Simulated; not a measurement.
# Cs4Si2Ga4, a composed functional: a self-consistent calculation at fixed positions

Program: an electronic-structure code (development build), plane waves with its own PAW datasets. The cell is a known structure type with other elements put in, at an estimated volume. It was generated, and needn't be a real material.

## Input

Lengths are in Å, energies in eV and positions fractional. Keys for the starting density, mixing and convergence are left out.

```yaml
crystal:
  lattice:
    - [0.0, 0.0, 6.225121]
    - [7.096699, -3.748536, 3.112561]
    - [7.096699, 3.748536, -3.112561]
  atoms:
    - { symbol: Cs, position: [0.3364, 0.0147, 0.6875] }
    - { symbol: Cs, position: [0.6636, 0.9853, 0.3125] }
    - { symbol: Cs, position: [0.1636, 0.6875, 0.0147] }
    - { symbol: Cs, position: [0.8364, 0.3125, 0.9853] }
    - { symbol: Si, position: [0.25, 0.5, 0.5] }
    - { symbol: Si, position: [0.75, 0.5, 0.5] }
    - { symbol: Ga, position: [0.348, 0.7393, 0.4353] }
    - { symbol: Ga, position: [0.652, 0.2607, 0.5647] }
    - { symbol: Ga, position: [0.152, 0.4353, 0.7393] }
    - { symbol: Ga, position: [0.848, 0.5647, 0.2607] }
kpoints:
  mp_grid: { grid: [4, 3, 3], shift: [0.0, 0.5, 0.5] }
magnetization:
  spin_polarized: false
scf:
  occupations: { method: fermi_dirac }
  lower_state_search: "off"
hamiltonian:
  pseudopotentials: { kind: paw }
  xc: { exchange: r2scan, correlation: pbe }
basis:
  ecutwfc: 500
```

## Result

- Free energy: -39176.8016 eV per cell, -3917.6802 eV per atom (its zero depends on the PAW datasets)
- Energy extrapolated to zero smearing: -39176.7144 eV per cell
- Valence electrons: 96
- k-points at the start of the run: 14
- Spin: not polarised

Electrons near each atom are the smooth valence density's integral over a sphere (radii in Å: Cs 1.40, Si 1.40, Ga 1.40). The spheres may overlap, only waves up to 11 Å⁻¹ are summed, and the values aren't ionic charges.

| Atom | Electrons |
|---|---|
| Cs 1 | 6.72 |
| Cs 2 | 6.72 |
| Cs 3 | 6.72 |
| Cs 4 | 6.72 |
| Si 5 | 3.75 |
| Si 6 | 3.75 |
| Ga 7 | 12.18 |
| Ga 8 | 12.18 |
| Ga 9 | 12.18 |
| Ga 10 | 12.18 |

Long-wave Fourier components of the smooth valence density, as its integral over the cell times exp(-iG·r), in electrons:

| h k l | d, Å | Re | Im |
|---|---|---|---|
| 0 1 1 | 7.097 | 20.2 | 0.00 |
| 0 0 1 | 6.629 | -21.5 | 0.00 |
| 0 1 0 | 6.629 | -21.5 | 0.00 |
| 0 2 1 | 4.001 | -11.3 | 0.00 |
| 0 1 2 | 4.001 | -11.3 | 0.00 |
| 1 2 0 | 3.970 | 15.4 | 0.00 |
| 1 0 -2 | 3.970 | -15.4 | 0.00 |
| 1 1 1 | 3.970 | -15.4 | 0.00 |
| 1 -1 -1 | 3.970 | 15.4 | 0.00 |
| 0 1 -1 | 3.748 | -18.4 | 0.00 |
| 0 2 2 | 3.548 | -33.4 | 0.00 |
| 0 0 2 | 3.315 | -1.09 | 0.00 |
| 0 2 0 | 3.315 | -1.09 | 0.00 |
| 1 0 1 | 3.132 | 27.5 | 0.00 |

This state isn't known to be the ground state.
